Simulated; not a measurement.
# Fe4B4Gd2, r2SCAN +U: a self-consistent calculation at fixed positions

Program: an electronic-structure code (development build), plane waves with its own PAW datasets. The cell is strained, with displaced atoms. It was generated, and needn't be a real material.

## Input

Lengths are in Å, energies in eV and positions fractional. Keys for the starting density, mixing and convergence are left out.

```yaml
crystal:
  lattice:
    - [-0.014304, 7.53482, -0.049586]
    - [3.595258, -0.007152, 0.028855]
    - [1.755503, 1.913253, -4.733636]
  atoms:
    - { symbol: Fe, position: [0.385545, 0.23795, 0.513633], spin: 4.0 }
    - { symbol: Fe, position: [0.878868, 0.241225, 0.510622], spin: -4.0 }
    - { symbol: Fe, position: [0.128044, 0.751902, 0.528735], spin: 4.0 }
    - { symbol: Fe, position: [0.643255, 0.744959, 0.484017], spin: -4.0 }
    - { symbol: B, position: [0.179468, 0.341265, 0.248708], spin: 0.0 }
    - { symbol: B, position: [0.695328, 0.413824, 0.22345], spin: 0.0 }
    - { symbol: B, position: [0.320826, 0.621687, 0.740095], spin: 0.0 }
    - { symbol: B, position: [0.832756, 0.646951, 0.740465], spin: 0.0 }
    - { symbol: Gd, position: [0.004682, 0.002555, 0.011376], spin: 7.0 }
    - { symbol: Gd, position: [0.498592, 0.008806, 0.001715], spin: -7.0 }
kpoints:
  mp_grid: { grid: [3, 5, 4], shift: [0.5, 0.0, 0.0] }
magnetization:
  spin_polarized: true
scf:
  occupations: { method: fermi_dirac }
hamiltonian:
  pseudopotentials: { kind: paw }
  xc: r2scan
  hubbard:
    projectors: all-electron-ortho-atomic
    sites: [{ species: Fe, l: d, u_eff: 3.91 }]
basis:
  ecutwfc: 500
```

## Result

- Free energy: -37253.4594 eV per cell, -3725.3459 eV per atom (its zero depends on the PAW datasets)
- Energy extrapolated to zero smearing: -37253.3998 eV per cell
- Valence electrons: 112
- k-points at the start of the run: 31
- Spin: collinear
- Total spin moment of the cell: about 0.0 μB

Electrons near each atom are the smooth valence density's integral over a sphere (radii in Å: Fe 1.40, B 1.15, Gd 1.40). The spheres may overlap, only waves up to 11 Å⁻¹ are summed, and the values aren't ionic charges. The spin moments are the program's own, from other spheres that don't overlap.

| Atom | Electrons | Spin moment, μB |
|---|---|---|
| Fe 1 | 15.99 | 2.72 |
| Fe 2 | 16.06 | -2.70 |
| Fe 3 | 16.07 | 2.69 |
| Fe 4 | 15.97 | -2.67 |
| B 5 | 2.75 | -0.06 |
| B 6 | 2.77 | 0.13 |
| B 7 | 2.86 | -0.16 |
| B 8 | 2.90 | 0.05 |
| Gd 9 | 15.86 | 7.00 |
| Gd 10 | 15.78 | -7.02 |

Long-wave Fourier components of the smooth valence density, as its integral over the cell times exp(-iG·r), in electrons:

| h k l | d, Å | Re | Im |
|---|---|---|---|
| 1 0 0 | 6.968 | 1.09 | 0.81 |
| 1 0 1 | 4.872 | 2.50 | -0.17 |
| 0 0 1 | 4.735 | -26.7 | 2.05 |
| 2 0 1 | 3.517 | 18.3 | -1.42 |
| 2 0 0 | 3.484 | 17.9 | 0.15 |
| 0 1 0 | 3.379 | 19.7 | -0.53 |
| 1 0 -1 | 3.366 | -3.29 | -2.77 |
| 0 1 1 | 3.343 | 17.4 | -1.64 |
| 1 -1 0 | 3.213 | 1.23 | -2.74 |
| 1 1 1 | 3.189 | -3.09 | 1.22 |
| 1 1 0 | 2.893 | -0.61 | 0.23 |
| 1 -1 -1 | 2.865 | -2.67 | 3.72 |
| 2 -1 0 | 2.606 | -18.8 | 6.28 |
| 2 1 1 | 2.596 | -19.2 | 3.56 |

A later search on this cell and these settings reached a state 5.4 meV per atom lower, so the state above isn't the ground state.
